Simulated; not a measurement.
# O2La2S, PBE: a self-consistent calculation at fixed positions

Program: an electronic-structure code (development build), plane waves with its own PAW datasets. The cell matches entry 2106402 of the Crystallography Open Database, at 0.983 times its volume per atom.

## Input

Lengths are in Å, energies in eV and positions fractional. Keys for the starting density, mixing and convergence are left out.

```yaml
crystal:
  lattice:
    - [4.026313, 0.0, 0.0]
    - [-2.013157, 3.486893, 0.0]
    - [0.0, 0.0, 6.900121]
  atoms:
    - { symbol: O, position: [0.6667, 0.3333, 0.6287] }
    - { symbol: O, position: [0.3333, 0.6667, 0.3713] }
    - { symbol: La, position: [0.66667, 0.33333, 0.27929] }
    - { symbol: La, position: [0.33333, 0.66667, 0.72071] }
    - { symbol: S, position: [0.0, 0.0, 0.0] }
kpoints:
  mp_grid: { grid: [5, 5, 3], shift: [0.0, 0.0, 0.0] }
magnetization:
  spin_polarized: false
scf:
  occupations: { method: fermi_dirac }
  lower_state_search: "off"
hamiltonian:
  pseudopotentials: { kind: paw }
  xc: pbe
basis:
  ecutwfc: 420
```

## Result

- Free energy: -14547.9569 eV per cell, -2909.5914 eV per atom (its zero depends on the PAW datasets)
- Energy extrapolated to zero smearing: -14547.9569 eV per cell
- Valence electrons: 40
- k-points at the start of the run: 24
- Spin: not polarised

Electrons near each atom are the smooth valence density's integral over a sphere (radii in Å: O 0.95, La 1.40, S 1.32). The spheres may overlap, only waves up to 11 Å⁻¹ are summed, and the values aren't ionic charges.

| Atom | Electrons |
|---|---|
| O 1 | 5.68 |
| O 2 | 5.68 |
| La 3 | 8.26 |
| La 4 | 8.26 |
| S 5 | 5.42 |

Long-wave Fourier components of the smooth valence density, as its integral over the cell times exp(-iG·r), in electrons:

| h k l | d, Å | Re | Im |
|---|---|---|---|
| 0 0 1 | 6.900 | -5.89 | 0.00 |
| 1 0 0 | 3.487 | -6.74 | 0.00 |
| 0 1 0 | 3.487 | -6.74 | 0.00 |
| 1 -1 0 | 3.487 | -6.74 | 0.00 |
| 0 0 2 | 3.450 | -6.45 | 0.00 |
| 1 0 1 | 3.112 | 8.42 | 0.00 |
| 1 0 -1 | 3.112 | 5.51 | 0.00 |
| 0 1 1 | 3.112 | 5.51 | 0.00 |
| 0 1 -1 | 3.112 | 8.42 | 0.00 |
| 1 -1 1 | 3.112 | 5.51 | 0.00 |
| 1 -1 -1 | 3.112 | 8.43 | 0.00 |
| 1 0 2 | 2.453 | 9.41 | 0.00 |
| 1 0 -2 | 2.453 | -0.61 | 0.00 |
| 0 1 2 | 2.453 | -0.61 | 0.00 |

This state isn't known to be the ground state.
